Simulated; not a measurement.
# Se4In2Zn, HSE06: a self-consistent calculation at fixed positions

Program: an electronic-structure code (development build), plane waves with its own PAW datasets. The cell matches entry 1537376 of the Crystallography Open Database, at 1.010 times its volume per atom.

## Input

Lengths are in Å, energies in eV and positions fractional. Keys for the starting density, mixing and convergence are left out.

```yaml
crystal:
  lattice:
    - [0.0, 5.728947, 0.0]
    - [5.728947, 0.0, 0.0]
    - [2.864473, 2.864473, -5.727944]
  atoms:
    - { symbol: Se, position: [0.35, 0.39, 0.74] }
    - { symbol: Se, position: [0.61, 0.09, 0.26] }
    - { symbol: Se, position: [0.91, 0.87, 0.74] }
    - { symbol: Se, position: [0.13, 0.65, 0.26] }
    - { symbol: In, position: [0.75, 0.25, 0.5] }
    - { symbol: Zn, position: [0.0, 0.0, 0.0] }
    - { symbol: In, position: [0.5, 0.5, 0.0] }
kpoints:
  mp_grid: { grid: [2, 2, 2], shift: [0, 0, 0] }
magnetization:
  spin_polarized: false
scf:
  occupations: { method: cold, width: 0.2574 }
hamiltonian:
  pseudopotentials: { kind: paw }
  xc: hse06
basis:
  ecutwfc: 420
```

## Result

The hybrid ran on the mesh above. Its free energy and density were then corrected to a 4×4×3 mesh, by adding the change that a PBE run showed between the two meshes.

- Free energy: -36409.4787 eV per cell, -5201.3541 eV per atom (its zero depends on the PAW datasets)
- Valence electrons: 102
- k-points at the start of the run: 4
- Spin: not polarised

Electrons near each atom are the smooth valence density's integral over a sphere (radii in Å: Se 1.40, In 1.40, Zn 1.40). The spheres may overlap, only waves up to 11 Å⁻¹ are summed, and the values aren't ionic charges.

| Atom | Electrons |
|---|---|
| Se 1 | 15.07 |
| Se 2 | 15.07 |
| Se 3 | 15.07 |
| Se 4 | 15.07 |
| In 5 | 11.51 |
| Zn 6 | 11.30 |
| In 7 | 11.49 |

Long-wave Fourier components of the smooth valence density, as its integral over the cell times exp(-iG·r), in electrons:

| h k l | d, Å | Re | Im |
|---|---|---|---|
| 0 0 1 | 5.728 | 7.03 | 0.00 |
| 0 1 0 | 5.124 | 2.35 | -5.26 |
| 0 1 1 | 5.124 | 2.35 | 5.26 |
| 1 0 0 | 5.124 | 2.35 | 5.26 |
| 1 0 1 | 5.124 | 2.35 | -5.26 |
| 1 1 1 | 4.051 | 8.90 | 0.00 |
| 1 -1 0 | 4.051 | 8.90 | 0.00 |
| 1 1 0 | 3.307 | 25.2 | 45.4 |
| 1 1 2 | 3.307 | 25.2 | -45.4 |
| 1 -1 1 | 3.307 | 25.2 | 45.4 |
| 1 -1 -1 | 3.307 | 25.2 | -45.4 |
| 0 1 -1 | 3.178 | -1.34 | 11.3 |
| 1 0 -1 | 3.178 | -1.34 | -11.3 |
| 0 1 2 | 3.178 | -1.34 | -11.3 |

This state isn't known to be the ground state.
